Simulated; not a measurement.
# N2Ta2Cr2, LDA +U: a self-consistent calculation at fixed positions

Program: an electronic-structure code (development build), plane waves with its own PAW datasets. The cell is a known structure type with other elements put in, then strained and with its atoms displaced. It was generated, and needn't be a real material.

## Input

Lengths are in Å, energies in eV and positions fractional. Keys for the starting density, mixing and convergence are left out.

```yaml
crystal:
  lattice:
    - [3.04258, 0.000562, -0.01783]
    - [0.000562, 3.064243, 0.007339]
    - [-0.043393, 0.01786, 7.521109]
  atoms:
    - { symbol: "N", position: [0.967796, 0.495979, 0.339812] }
    - { symbol: "N", position: [0.495028, 0.987866, 0.642431] }
    - { symbol: Ta, position: [0.99276, 0.451146, 0.667196] }
    - { symbol: Ta, position: [0.561709, 0.048284, 0.334382] }
    - { symbol: Cr, position: [0.997898, 0.496884, 0.083091], spin: 3, spin_axis: [1.0, 0.0, 0.0] }
    - { symbol: Cr, position: [0.474344, 0.009666, 0.887693], spin: 3, spin_axis: [-0.5, 0.86602, 0.0] }
kpoints:
  mp_grid: { grid: [6, 6, 3], shift: [0.0, 0.0, 0.0] }
magnetization:
  noncollinear: true
  spin_orbit: false
scf:
  occupations: { method: fermi_dirac }
hamiltonian:
  pseudopotentials: { kind: paw }
  xc: lda
  hubbard:
    projectors: all-electron-ortho-atomic
    sites: [{ species: Cr, l: d, u_eff: 1.31 }]
basis:
  ecutwfc: 420
```

## Result

- Free energy: -26759.5566 eV per cell, -4459.9261 eV per atom (its zero depends on the PAW datasets)
- Energy extrapolated to zero smearing: -26759.5152 eV per cell
- Valence electrons: 64
- k-points at the start of the run: 108
- Spin: spinor wavefunctions
- Total spin moment of the cell: about (0.3, -0.1, 0.0) μB

Electrons near each atom are the smooth valence density's integral over a sphere (radii in Å: N 1.02, Ta 1.40, Cr 1.40). The spheres may overlap, only waves up to 11 Å⁻¹ are summed, and the values aren't ionic charges. The spin moments are the program's own, under a smooth weight round each atom that overlaps its neighbours', so an atom can show some of a neighbour's spin and they needn't add up to the total.

| Atom | Electrons | Spin moment (x, y, z), μB |
|---|---|---|
| N 1 | 5.25 | 0.06, -0.03, 0.00 |
| N 2 | 5.19 | -0.08, 0.04, 0.00 |
| Ta 3 | 11.67 | 0.08, -0.04, 0.00 |
| Ta 4 | 11.85 | -0.09, 0.05, 0.00 |
| Cr 5 | 13.76 | 1.37, -0.70, 0.00 |
| Cr 6 | 14.06 | -1.11, 0.57, 0.00 |

Eigenvalues of the Hubbard occupation matrices (spin and orbital together):

- Cr 5 3d: 0.28 0.28 0.32 0.35 0.40 0.49 0.58 0.79 0.80 0.84
- Cr 6 3d: 0.29 0.33 0.34 0.40 0.46 0.47 0.53 0.77 0.78 0.81

Long-wave Fourier components of the smooth valence density, as its integral over the cell times exp(-iG·r), in electrons:

| h k l | d, Å | Re | Im |
|---|---|---|---|
| 0 0 1 | 7.521 | 4.34 | 1.72 |
| 0 0 2 | 3.760 | -3.64 | 1.14 |
| 0 1 0 | 3.064 | -0.01 | -4.74 |
| 1 0 0 | 3.042 | 0.55 | 2.06 |
| 0 1 1 | 2.842 | -1.26 | 6.57 |
| 0 1 -1 | 2.833 | -1.34 | -4.26 |
| 1 0 -1 | 2.832 | -2.26 | 2.58 |
| 1 0 1 | 2.809 | 4.60 | -7.80 |
| 0 0 3 | 2.507 | 11.4 | -0.47 |
| 0 1 2 | 2.381 | -1.43 | 18.6 |
| 1 0 -2 | 2.379 | 2.57 | 15.9 |
| 0 1 -2 | 2.370 | -2.65 | -15.9 |
| 1 0 2 | 2.352 | 1.25 | -18.4 |
| 1 1 0 | 2.159 | -25.7 | -0.57 |

This state isn't known to be the ground state.
